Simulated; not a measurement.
# LiTa, PBE: a self-consistent calculation at fixed positions

Program: an electronic-structure code (development build), plane waves with its own PAW datasets. The cell is a known structure type with other elements put in, then strained and with its atoms displaced. It was generated, and needn't be a real material.

## Input

Lengths are in Å, energies in eV and positions fractional. Keys for the starting density, mixing and convergence are left out.

```yaml
crystal:
  lattice:
    - [2.994446, -0.002471, -0.002078]
    - [-0.002471, 3.119012, -0.020675]
    - [-0.002112, -0.021009, 3.071801]
  atoms:
    - { symbol: Li, position: [0.993833, 0.009467, 0.957141] }
    - { symbol: Ta, position: [0.49772, 0.487228, 0.494656] }
kpoints:
  mp_grid: { grid: [6, 6, 6], shift: [0.0, 0.5, 0.5] }
magnetization:
  spin_polarized: false
scf:
  occupations: { method: fermi_dirac }
  lower_state_search: "off"
hamiltonian:
  pseudopotentials: { kind: paw }
  xc: pbe
basis:
  ecutwfc: 420
```

## Result

- Free energy: -10135.5110 eV per cell, -5067.7555 eV per atom (its zero depends on the PAW datasets)
- Energy extrapolated to zero smearing: -10135.4888 eV per cell
- Valence electrons: 16
- k-points at the start of the run: 108
- Spin: not polarised

Electrons near each atom are the smooth valence density's integral over a sphere (radii in Å: Li 1.40, Ta 1.40). The spheres may overlap, only waves up to 11 Å⁻¹ are summed, and the values aren't ionic charges.

| Atom | Electrons |
|---|---|
| Li 1 | 3.63 |
| Ta 2 | 11.13 |

Long-wave Fourier components of the smooth valence density, as its integral over the cell times exp(-iG·r), in electrons:

| h k l | d, Å | Re | Im |
|---|---|---|---|
| 0 1 0 | 3.119 | -4.82 | -0.67 |
| 0 0 1 | 3.072 | -4.81 | 0.30 |
| 1 0 0 | 2.994 | -4.54 | -0.02 |
| 0 1 -1 | 2.203 | 5.60 | -0.32 |
| 0 1 1 | 2.174 | 5.53 | 0.78 |
| 1 -1 0 | 2.162 | 5.50 | -0.11 |
| 1 1 0 | 2.158 | 5.49 | 0.34 |
| 1 0 -1 | 2.146 | 5.41 | -0.43 |
| 1 0 1 | 2.143 | 5.37 | 0.65 |
| 1 -1 1 | 1.775 | -1.34 | 0.56 |
| 1 1 -1 | 1.775 | -1.30 | -0.53 |
| 1 -1 -1 | 1.761 | -1.22 | 0.03 |
| 1 1 1 | 1.757 | -1.22 | 0.00 |
| 0 2 0 | 1.559 | 3.23 | 0.17 |

This state isn't known to be the ground state.
